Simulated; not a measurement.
# MnKNa2O2, HSE06: a self-consistent calculation at fixed positions

Program: an electronic-structure code (development build), plane waves with its own PAW datasets. The cell is a known structure type with other elements put in, at an estimated volume. It was generated, and needn't be a real material.

## Input

Lengths are in Å, energies in eV and positions fractional. Keys for the starting density, mixing and convergence are left out.

```yaml
crystal:
  lattice:
    - [0.0, 4.27636027, 0.0]
    - [4.27636027, 0.0, 0.0]
    - [2.13817964, 2.13817964, -5.38177028]
  atoms:
    - { symbol: Mn, position: [0.0, 0.0, 0.0], spin: 4.5 }
    - { symbol: K, position: [0.581, 0.581, 0.838], spin: 0.0 }
    - { symbol: Na, position: [0.266, 0.766, 0.468], spin: 0.0 }
    - { symbol: Na, position: [0.766, 0.266, 0.468], spin: 0.0 }
    - { symbol: O, position: [0.833, 0.833, 0.334], spin: 0.0 }
    - { symbol: O, position: [0.159, 0.159, 0.682], spin: 0.0 }
kpoints:
  mp_grid: { grid: [5, 5, 4], shift: [0, 0, 0] }
magnetization:
  spin_polarized: true
scf:
  occupations: { method: fermi_dirac }
hamiltonian:
  pseudopotentials: { kind: paw }
  xc: hse06
basis:
  ecutwfc: 420
```

## Result

- Free energy: -9545.8841 eV per cell, -1590.9807 eV per atom (its zero depends on the PAW datasets)
- Energy extrapolated to zero smearing: -9545.8835 eV per cell
- Valence electrons: 54
- k-points at the start of the run: 33
- Spin: collinear
- Total spin moment of the cell: about 4.0 μB

Electrons near each atom are the smooth valence density's integral over a sphere (radii in Å: Mn 1.40, K 1.40, Na 1.40, O 0.95). The spheres may overlap, only waves up to 11 Å⁻¹ are summed, and the values aren't ionic charges. The spin moments are the program's own, from other spheres that don't overlap.

| Atom | Electrons | Spin moment, μB |
|---|---|---|
| Mn 1 | 15.33 | 3.07 |
| K 2 | 7.92 | -0.01 |
| Na 3 | 8.49 | 0.00 |
| Na 4 | 8.49 | 0.00 |
| O 5 | 5.75 | 0.05 |
| O 6 | 5.76 | 0.06 |

Long-wave Fourier components of the smooth valence density, as its integral over the cell times exp(-iG·r), in electrons:

| h k l | d, Å | Re | Im |
|---|---|---|---|
| 0 0 1 | 5.382 | -3.93 | 3.17 |
| 0 1 1 | 3.974 | 12.0 | -3.20 |
| 1 0 0 | 3.974 | 12.0 | 3.20 |
| 1 0 1 | 3.974 | 12.0 | -3.20 |
| 0 1 0 | 3.974 | 12.0 | 3.20 |
| 1 1 1 | 3.024 | 11.2 | 0.00 |
| 1 -1 0 | 3.024 | 11.2 | 0.00 |
| 0 1 2 | 2.749 | 0.96 | -3.98 |
| 1 0 2 | 2.749 | 0.96 | -3.98 |
| 0 1 -1 | 2.749 | 0.96 | 3.98 |
| 1 0 -1 | 2.749 | 0.96 | 3.98 |
| 0 0 2 | 2.691 | 14.6 | 9.58 |
| 1 1 2 | 2.636 | 20.3 | 6.51 |
| 1 -1 -1 | 2.636 | 20.3 | -6.51 |

This state isn't known to be the ground state.
